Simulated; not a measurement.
# HgGe2S4, BLYP: a self-consistent calculation at fixed positions

Program: an electronic-structure code (development build), plane waves with its own PAW datasets. The cell is a known structure type with other elements put in, then strained and with its atoms displaced. It was generated, and needn't be a real material.

## Input

Lengths are in Å, energies in eV and positions fractional. Keys for the starting density, mixing and convergence are left out.

```yaml
crystal:
  lattice:
    - [0.004606, 5.523445, -0.006499]
    - [5.533929, 0.004606, 0.001069]
    - [2.768274, 2.770063, -5.127166]
  atoms:
    - { symbol: Hg, position: [0.917817, 0.022466, 0.030572] }
    - { symbol: Ge, position: [0.463766, 0.468246, 0.005592] }
    - { symbol: Ge, position: [0.736557, 0.215345, 0.528833] }
    - { symbol: S, position: [0.356716, 0.37849, 0.72603] }
    - { symbol: S, position: [0.550246, 0.114859, 0.318304] }
    - { symbol: S, position: [0.858905, 0.867113, 0.743489] }
    - { symbol: S, position: [0.104571, 0.610376, 0.258066] }
kpoints:
  mp_grid: { grid: [4, 4, 4], shift: [0.0, 0.0, 0.0] }
magnetization:
  spin_polarized: false
scf:
  occupations: { method: methfessel_paxton, width: 0.0731 }
  lower_state_search: "off"
hamiltonian:
  pseudopotentials: { kind: paw }
  xc: blyp
basis:
  ecutwfc: 420
```

## Result

- Free energy: -26077.0065 eV per cell, -3725.2866 eV per atom (its zero depends on the PAW datasets)
- Energy extrapolated to zero smearing: -26077.0066 eV per cell
- Valence electrons: 72
- k-points at the start of the run: 36
- Spin: not polarised

Electrons near each atom are the smooth valence density's integral over a sphere (radii in Å: Hg 1.40, Ge 1.40, S 1.32). The spheres may overlap, only waves up to 11 Å⁻¹ are summed, and the values aren't ionic charges.

| Atom | Electrons |
|---|---|
| Hg 1 | 18.75 |
| Ge 2 | 13.01 |
| Ge 3 | 13.25 |
| S 4 | 5.39 |
| S 5 | 5.51 |
| S 6 | 5.47 |
| S 7 | 5.34 |

Long-wave Fourier components of the smooth valence density, as its integral over the cell times exp(-iG·r), in electrons:

| h k l | d, Å | Re | Im |
|---|---|---|---|
| 0 0 1 | 5.124 | 13.5 | -1.09 |
| 0 1 0 | 4.870 | 6.88 | -15.9 |
| 0 1 1 | 4.869 | 2.56 | 5.99 |
| 1 0 1 | 4.867 | 3.31 | -8.30 |
| 1 0 0 | 4.857 | 1.13 | 15.7 |
| 1 1 1 | 3.913 | 14.0 | 4.94 |
| 1 -1 0 | 3.906 | 12.1 | 9.95 |
| 1 1 2 | 3.112 | 33.0 | -8.05 |
| 1 -1 1 | 3.109 | 29.7 | 13.8 |
| 1 1 0 | 3.108 | 27.6 | 22.5 |
| 1 -1 -1 | 3.104 | 30.4 | 0.34 |
| 1 0 2 | 2.909 | 4.00 | 8.66 |
| 0 1 -1 | 2.908 | -1.18 | 7.56 |
| 0 1 2 | 2.906 | 1.25 | -15.7 |

This state isn't known to be the ground state.
